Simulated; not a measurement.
# Se4Cu2Np2, LDA +U: a self-consistent calculation at fixed positions

Program: an electronic-structure code (development build), plane waves with its own PAW datasets. The cell is a known structure type with other elements put in, at an estimated volume. It was generated, and needn't be a real material.

## Input

Lengths are in Å, energies in eV and positions fractional. Keys for the starting density, mixing and convergence are left out.

```yaml
crystal:
  lattice:
    - [0.0, 5.902632, 0.0]
    - [5.902632, 0.0, 0.0]
    - [2.951316, 2.951316, -5.7387]
  atoms:
    - { symbol: Se, position: [0.375, 0.385, 0.75] }
    - { symbol: Se, position: [0.615, 0.125, 0.25] }
    - { symbol: Se, position: [0.875, 0.865, 0.75] }
    - { symbol: Se, position: [0.135, 0.625, 0.25] }
    - { symbol: Cu, position: [0.0, 0.0, 0.0] }
    - { symbol: Cu, position: [0.75, 0.25, 0.5] }
    - { symbol: Np, position: [0.5, 0.5, 0.0] }
    - { symbol: Np, position: [0.25, 0.75, 0.5] }
kpoints:
  mp_grid: { grid: [4, 4, 3], shift: [0.0, 0.0, 0.0] }
magnetization:
  spin_polarized: false
scf:
  occupations: { method: fermi_dirac, width: 0.1499 }
hamiltonian:
  pseudopotentials: { kind: paw }
  xc: lda
  hubbard:
    projectors: all-electron-ortho-atomic
    sites:
      - { species: Cu, l: d, u_eff: 3.6 }
      - { species: Np, l: f, u_eff: 3.12 }
basis:
  ecutwfc: 420
```

## Result

- Free energy: -62995.5062 eV per cell, -7874.4383 eV per atom (its zero depends on the PAW datasets)
- Energy extrapolated to zero smearing: -62995.4796 eV per cell
- Valence electrons: 132
- k-points at the start of the run: 26 (the crystal's symmetry wasn't imposed)
- Spin: not polarised

Electrons near each atom are the smooth valence density's integral over a sphere (radii in Å: Se 1.40, Cu 1.40, Np 1.40). The spheres may overlap, only waves up to 11 Å⁻¹ are summed, and the values aren't ionic charges.

| Atom | Electrons |
|---|---|
| Se 1 | 15.45 |
| Se 2 | 15.47 |
| Se 3 | 15.45 |
| Se 4 | 15.47 |
| Cu 5 | 18.35 |
| Cu 6 | 18.35 |
| Np 7 | 12.46 |
| Np 8 | 12.46 |

Eigenvalues of the Hubbard occupation matrices (for one spin):

- Cu 5 3d: 0.99 0.99 0.99 0.99 1.00
- Cu 6 3d: 0.99 0.99 0.99 0.99 1.00
- Np 7 5f: 0.03 0.03 0.04 0.04 0.05 0.89 0.97
- Np 8 5f: 0.03 0.03 0.04 0.04 0.05 0.89 0.97

Long-wave Fourier components of the smooth valence density, as the integral over the cell of the density times exp(-iG·r), in electrons:

| h k l | d, Å | Re | Im |
|---|---|---|---|
| 0 0 1 | 5.739 | 0.00 | 0.03 |
| 0 1 0 | 5.249 | 4.94 | -4.94 |
| 0 1 1 | 5.249 | 4.94 | 4.94 |
| 1 0 0 | 5.249 | 4.97 | 4.97 |
| 1 0 1 | 5.249 | 4.97 | -4.97 |
| 1 1 0 | 3.375 | 45.8 | 46.8 |
| 1 1 2 | 3.375 | 45.8 | -46.8 |
| 1 -1 1 | 3.375 | 45.8 | 46.8 |
| 1 -1 -1 | 3.375 | 45.8 | -46.8 |
| 0 1 2 | 3.210 | 8.89 | -8.89 |
| 0 1 -1 | 3.210 | 8.89 | 8.89 |
| 1 0 2 | 3.210 | 8.83 | 8.83 |
| 1 0 -1 | 3.210 | 8.83 | -8.83 |
| 0 2 1 | 2.951 | -1.29 | 0.00 |

This state isn't known to be the ground state.
